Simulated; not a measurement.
# ReO6Ba2, LDA: a self-consistent calculation at fixed positions

Program: an electronic-structure code (development build), plane waves with its own PAW datasets. The cell is a crystal's, with a point defect. It was generated, and needn't be a real material.

## Input

Lengths are in Å, energies in eV and positions fractional. Keys for the starting density, mixing and convergence are left out.

```yaml
crystal:
  lattice:
    - [-0.025047, 4.021822, 4.025738]
    - [4.201993, -0.093121, 4.093811]
    - [4.201293, 4.089195, -0.092421]
  atoms:
    - { symbol: Re, position: [0.014371, 0.987563, 0.999427] }
    - { symbol: O, position: [0.75262, 0.258236, 0.240392] }
    - { symbol: O, position: [0.255314, 0.75183, 0.252451] }
    - { symbol: O, position: [0.250531, 0.754248, 0.745358] }
    - { symbol: O, position: [0.746743, 0.260097, 0.748122] }
    - { symbol: O, position: [0.248293, 0.254799, 0.738686] }
    - { symbol: O, position: [0.752676, 0.755337, 0.241564] }
    - { symbol: Ba, position: [0.243821, 0.248314, 0.256294] }
    - { symbol: Ba, position: [0.755903, 0.739286, 0.75562] }
kpoints:
  mp_grid: { grid: [4, 4, 4], shift: [0.0, 0.0, 0.0] }
magnetization:
  spin_polarized: false
scf:
  occupations: { method: fermi_dirac, width: 0.1242 }
  lower_state_search: "off"
hamiltonian:
  pseudopotentials: { kind: paw }
  xc: lda
total_charge: -1
basis:
  ecutwfc: 420
```

## Result

- Free energy: -25491.4892 eV per cell, -2832.3877 eV per atom (its zero depends on the PAW datasets)
- Energy extrapolated to zero smearing: -25491.4749 eV per cell
- Valence electrons: 72
- k-points at the start of the run: 36
- Spin: not polarised

Electrons near each atom are the smooth valence density's integral over a sphere (radii in Å: Re 1.40, O 0.95, Ba 1.40). The spheres may overlap, only waves up to 11 Å⁻¹ are summed, and the values aren't ionic charges.

| Atom | Electrons |
|---|---|
| Re 1 | 13.72 |
| O 2 | 5.51 |
| O 3 | 5.53 |
| O 4 | 5.54 |
| O 5 | 5.51 |
| O 6 | 5.52 |
| O 7 | 5.54 |
| Ba 8 | 7.39 |
| Ba 9 | 7.39 |

Long-wave Fourier components of the smooth valence density, as its integral over the cell times exp(-iG·r), in electrons:

| h k l | d, Å | Re | Im |
|---|---|---|---|
| 0 1 0 | 4.843 | 10.5 | 0.78 |
| 0 0 1 | 4.842 | 11.2 | 0.07 |
| 1 0 0 | 4.735 | 11.5 | -0.93 |
| 1 1 1 | 4.697 | 11.0 | -0.09 |
| 0 1 1 | 4.214 | 9.96 | 0.69 |
| 1 1 0 | 4.104 | 10.1 | -1.17 |
| 1 0 1 | 4.100 | 10.0 | 0.57 |
| 0 1 -1 | 2.959 | 5.72 | 1.50 |
| 1 0 -1 | 2.949 | 5.65 | 0.54 |
| 1 -1 0 | 2.948 | 5.53 | -1.85 |
| 1 2 1 | 2.931 | 5.52 | 0.51 |
| 1 1 2 | 2.929 | 5.53 | 0.58 |
| 2 1 1 | 2.845 | 5.16 | -0.61 |
| 0 2 1 | 2.538 | 6.58 | 1.10 |

This state isn't known to be the ground state.
